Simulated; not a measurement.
# InHg, r2SCAN: a self-consistent calculation at fixed positions

Program: an electronic-structure code (development build), plane waves with its own PAW datasets. The cell is a crystal's, with a point defect. It was generated, and needn't be a real material.

## Input

Lengths are in Å, energies in eV and positions fractional. Keys for the starting density, mixing and convergence are left out.

```yaml
crystal:
  lattice:
    - [1.734255, 3.066026, 0.002556]
    - [-1.805751, 3.107304, 0.029665]
    - [-0.00919, -2.035117, 4.249103]
  atoms:
    - { symbol: In, position: [0.059643, 0.027256, 0.140481] }
    - { symbol: Hg, position: [0.463037, 0.493144, 0.507001] }
kpoints:
  mp_grid: { grid: [6, 6, 4], shift: [0.5, 0.5, 0.0] }
magnetization:
  spin_polarized: false
scf:
  occupations: { method: cold, width: 0.0108 }
  lower_state_search: "off"
hamiltonian:
  pseudopotentials: { kind: paw }
  xc: r2scan
basis:
  ecutwfc: 500
```

## Result

- Free energy: -19438.5517 eV per cell, -9719.2759 eV per atom (its zero depends on the PAW datasets)
- Energy extrapolated to zero smearing: -19438.5517 eV per cell
- Valence electrons: 33
- k-points at the start of the run: 72
- Spin: not polarised

Electrons near each atom are the smooth valence density's integral over a sphere (radii in Å: In 1.40, Hg 1.40). The spheres may overlap, only waves up to 11 Å⁻¹ are summed, and the values aren't ionic charges.

| Atom | Electrons |
|---|---|
| In 1 | 11.64 |
| Hg 2 | 18.83 |

Long-wave Fourier components of the smooth valence density, as the integral over the cell of the density times exp(-iG·r), in electrons:

| h k l | d, Å | Re | Im |
|---|---|---|---|
| 0 0 1 | 4.259 | -9.47 | -6.73 |
| 0 1 0 | 3.026 | -5.09 | -1.85 |
| 1 1 -1 | 2.993 | -4.74 | -1.42 |
| 1 0 0 | 2.952 | -5.08 | -5.60 |
| 1 1 0 | 2.790 | 17.3 | -0.45 |
| 0 1 -1 | 2.770 | 16.9 | 5.56 |
| 1 0 -1 | 2.754 | 17.2 | 6.53 |
| 0 1 1 | 2.246 | 11.9 | -4.78 |
| 1 1 -2 | 2.208 | 10.2 | 8.22 |
| 1 0 1 | 2.193 | 10.3 | -3.41 |
| 0 0 2 | 2.130 | 7.43 | -5.71 |
| 1 1 1 | 1.978 | -6.75 | -6.44 |
| 1 0 -2 | 1.964 | -6.35 | 2.26 |
| 0 1 -2 | 1.954 | -7.53 | 3.68 |

This state isn't known to be the ground state.
